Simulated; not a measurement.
# CoBr2, r2SCAN50: a self-consistent calculation at fixed positions

Program: an electronic-structure code (development build), plane waves with its own PAW datasets. The cell matches entry 9009099 of the Crystallography Open Database, at 1.031 times its volume per atom.

## Input

Lengths are in Å, energies in eV and positions fractional. Keys for the starting density, mixing and convergence are left out.

```yaml
crystal:
  lattice:
    - [1.85886, 3.219636, 0.0]
    - [-1.85886, 3.219636, 0.0]
    - [0.0, 0.0, 6.18273]
  atoms:
    - { symbol: Co, position: [0.0, 0.0, 0.0], spin: 3.0 }
    - { symbol: Br, position: [0.33333, 0.33334, 0.25] }
    - { symbol: Br, position: [0.66667, 0.66666, 0.75] }
kpoints:
  mp_grid: { grid: [3, 3, 2], shift: [0, 0, 0] }
magnetization:
  spin_polarized: true
scf:
  occupations: { method: fermi_dirac }
hamiltonian:
  pseudopotentials: { kind: paw }
  xc: r2scan50
basis:
  ecutwfc: 500
```

## Result

The hybrid ran on the mesh above. Its free energy and density were then corrected to a 6×6×3 mesh, by adding the change that an r2SCAN run showed between the two meshes.

- Free energy: -10714.8974 eV per cell, -3571.6325 eV per atom (its zero depends on the PAW datasets)
- Valence electrons: 31
- k-points at the start of the run: 6
- Spin: collinear
- Total spin moment of the cell: about 3.0 μB

Electrons near each atom are the smooth valence density's integral over a sphere (radii in Å: Co 1.39, Br 1.40). The spheres may overlap, only waves up to 11 Å⁻¹ are summed, and the values aren't ionic charges. The spin moments are the program's own, from other spheres that don't overlap.

| Atom | Electrons | Spin moment, μB |
|---|---|---|
| Co 1 | 15.81 | 2.81 |
| Br 2 | 6.17 | 0.07 |
| Br 3 | 6.17 | 0.07 |

Long-wave Fourier components of the smooth valence density, as its integral over the cell times exp(-iG·r), in electrons:

| h k l | d, Å | Re | Im |
|---|---|---|---|
| 0 0 1 | 6.183 | 15.4 | 0.00 |
| 0 1 0 | 3.220 | 9.52 | 0.00 |
| 1 0 0 | 3.220 | 9.52 | 0.00 |
| 1 1 0 | 3.220 | 9.52 | 0.00 |
| 0 0 2 | 3.091 | 6.53 | 0.00 |
| 0 1 1 | 2.856 | 7.54 | 0.00 |
| 0 1 -1 | 2.856 | 16.5 | 0.00 |
| 1 0 1 | 2.856 | 7.54 | 0.00 |
| 1 0 -1 | 2.856 | 16.5 | 0.00 |
| 1 1 1 | 2.856 | 16.5 | 0.00 |
| 1 1 -1 | 2.856 | 7.54 | 0.00 |
| 0 1 2 | 2.230 | 11.7 | 0.00 |
| 0 1 -2 | 2.230 | 11.8 | 0.00 |
| 1 0 2 | 2.230 | 11.7 | 0.00 |

This state isn't known to be the ground state.
